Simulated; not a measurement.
# Sn4Hf4, a composed functional: a self-consistent calculation at fixed positions

Program: an electronic-structure code (development build), plane waves with its own PAW datasets. The cell is a crystal's, with a point defect. It was generated, and needn't be a real material.

## Input

Lengths are in Å, energies in eV and positions fractional. Keys for the starting density, mixing and convergence are left out.

```yaml
crystal:
  lattice:
    - [5.513846, 0.025427, 0.02365]
    - [0.025427, 5.463211, -0.009839]
    - [0.02365, -0.009839, 5.519386]
  atoms:
    - { symbol: Sn, position: [0.834256, 0.83551, 0.82138] }
    - { symbol: Sn, position: [0.667489, 0.128042, 0.358696] }
    - { symbol: Sn, position: [0.337848, 0.681769, 0.133995] }
    - { symbol: Hf, position: [0.169962, 0.332014, 0.660829] }
    - { symbol: Hf, position: [0.127578, 0.143822, 0.153736] }
    - { symbol: Hf, position: [0.37412, 0.831438, 0.664268] }
    - { symbol: Hf, position: [0.673639, 0.321081, 0.826008] }
    - { symbol: Sn, position: [0.854006, 0.658263, 0.328178] }
kpoints:
  mp_grid: { grid: [2, 2, 2], shift: [0, 0, 0] }
magnetization:
  spin_polarized: false
scf:
  occupations: { method: fermi_dirac, width: 0.1147 }
hamiltonian:
  pseudopotentials: { kind: paw }
  xc:
    exchange: pbe
    correlation: pbe
    exx: { coeff: 0.163, omega: 0.305 }
basis:
  ecutwfc: 420
```

## Result

The hybrid ran on the mesh above. Its free energy and density were then corrected to a 3×4×3 mesh, by adding the change that a PBE run showed between the two meshes.

- Free energy: -86991.9389 eV per cell, -10873.9924 eV per atom (its zero depends on the PAW datasets)
- Valence electrons: 160
- k-points at the start of the run: 8
- Spin: not polarised

Electrons near each atom are the smooth valence density's integral over a sphere (radii in Å: Sn 1.40, Hf 1.40). The spheres may overlap, only waves up to 11 Å⁻¹ are summed, and the values aren't ionic charges.

| Atom | Electrons |
|---|---|
| Sn 1 | 12.59 |
| Sn 2 | 12.57 |
| Sn 3 | 12.50 |
| Hf 4 | 24.14 |
| Hf 5 | 24.08 |
| Hf 6 | 24.18 |
| Hf 7 | 24.11 |
| Sn 8 | 12.43 |

Long-wave Fourier components of the smooth valence density, as its integral over the cell times exp(-iG·r), in electrons:

| h k l | d, Å | Re | Im |
|---|---|---|---|
| 0 0 1 | 5.519 | -0.34 | 22.8 |
| 1 0 0 | 5.513 | 1.31 | -12.8 |
| 0 1 0 | 5.463 | 7.07 | -16.4 |
| 1 0 1 | 3.917 | 3.94 | -11.2 |
| 1 1 0 | 3.899 | 0.83 | -20.7 |
| 0 1 -1 | 3.890 | -2.80 | 4.09 |
| 1 0 -1 | 3.884 | 5.69 | 22.5 |
| 0 1 1 | 3.876 | 4.72 | -17.5 |
| 1 -1 0 | 3.863 | -2.79 | 9.83 |
| 1 1 1 | 3.190 | 19.2 | -1.63 |
| 1 1 -1 | 3.179 | 21.4 | -6.57 |
| 1 -1 1 | 3.178 | 10.4 | -25.0 |
| 1 -1 -1 | 3.152 | 16.4 | 7.14 |
| 0 0 2 | 2.760 | -41.5 | -18.8 |

This state isn't known to be the ground state.
